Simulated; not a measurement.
# Pd5I2O, r2SCAN: a self-consistent calculation at fixed positions

Program: an electronic-structure code (development build), plane waves with its own PAW datasets. The cell is a known structure type with other elements put in, at an estimated volume. It was generated, and needn't be a real material.

## Input

Lengths are in Å, energies in eV and positions fractional. Keys for the starting density, mixing and convergence are left out.

```yaml
crystal:
  lattice:
    - [0.0, 3.98117117, 0.0]
    - [3.98117117, 0.0, 0.0]
    - [1.99058509, 1.99058509, -9.60855345]
  atoms:
    - { symbol: Pd, position: [0.0, 0.0, 0.0] }
    - { symbol: I, position: [0.18277, 0.18277, 0.63446] }
    - { symbol: I, position: [0.81723, 0.81723, 0.36554] }
    - { symbol: Pd, position: [0.58894, 0.08894, 0.82212] }
    - { symbol: Pd, position: [0.08894, 0.58894, 0.82212] }
    - { symbol: Pd, position: [0.41106, 0.91106, 0.17788] }
    - { symbol: Pd, position: [0.91106, 0.41106, 0.17788] }
    - { symbol: O, position: [0.5, 0.5, 0.0] }
kpoints:
  mp_grid: { grid: [5, 5, 2], shift: [0.5, 0.5, 0.0] }
magnetization:
  spin_polarized: false
scf:
  occupations: { method: cold, width: 0.0161 }
  lower_state_search: "off"
hamiltonian:
  pseudopotentials: { kind: paw }
  xc: r2scan
basis:
  ecutwfc: 500
```

## Result

- Free energy: -50548.4644 eV per cell, -6318.5581 eV per atom (its zero depends on the PAW datasets)
- Energy extrapolated to zero smearing: -50548.4640 eV per cell
- Valence electrons: 130
- k-points at the start of the run: 18
- Spin: not polarised

Electrons near each atom are the smooth valence density's integral over a sphere (radii in Å: Pd 1.40, I 1.40, O 0.95). The spheres may overlap, only waves up to 11 Å⁻¹ are summed, and the values aren't ionic charges.

| Atom | Electrons |
|---|---|
| Pd 1 | 17.41 |
| I 2 | 15.14 |
| I 3 | 15.14 |
| Pd 4 | 17.33 |
| Pd 5 | 17.33 |
| Pd 6 | 17.33 |
| Pd 7 | 17.33 |
| O 8 | 5.37 |

Long-wave Fourier components of the smooth valence density, as its integral over the cell times exp(-iG·r), in electrons:

| h k l | d, Å | Re | Im |
|---|---|---|---|
| 0 0 1 | 9.609 | 31.9 | 0.00 |
| 0 0 2 | 4.804 | -19.9 | 0.00 |
| 0 1 0 | 3.898 | 18.6 | 0.00 |
| 1 0 0 | 3.898 | 18.6 | 0.00 |
| 0 1 1 | 3.898 | 18.6 | 0.00 |
| 1 0 1 | 3.898 | 18.6 | 0.00 |
| 0 1 2 | 3.381 | -13.1 | 0.00 |
| 0 1 -1 | 3.381 | -13.1 | 0.00 |
| 1 0 2 | 3.381 | -13.1 | 0.00 |
| 1 0 -1 | 3.381 | -13.1 | 0.00 |
| 0 0 3 | 3.203 | -13.6 | 0.00 |
| 1 -1 0 | 2.815 | -9.95 | 0.00 |
| 1 1 1 | 2.815 | -9.96 | 0.00 |
| 0 1 3 | 2.765 | 22.7 | 0.00 |

This state isn't known to be the ground state.
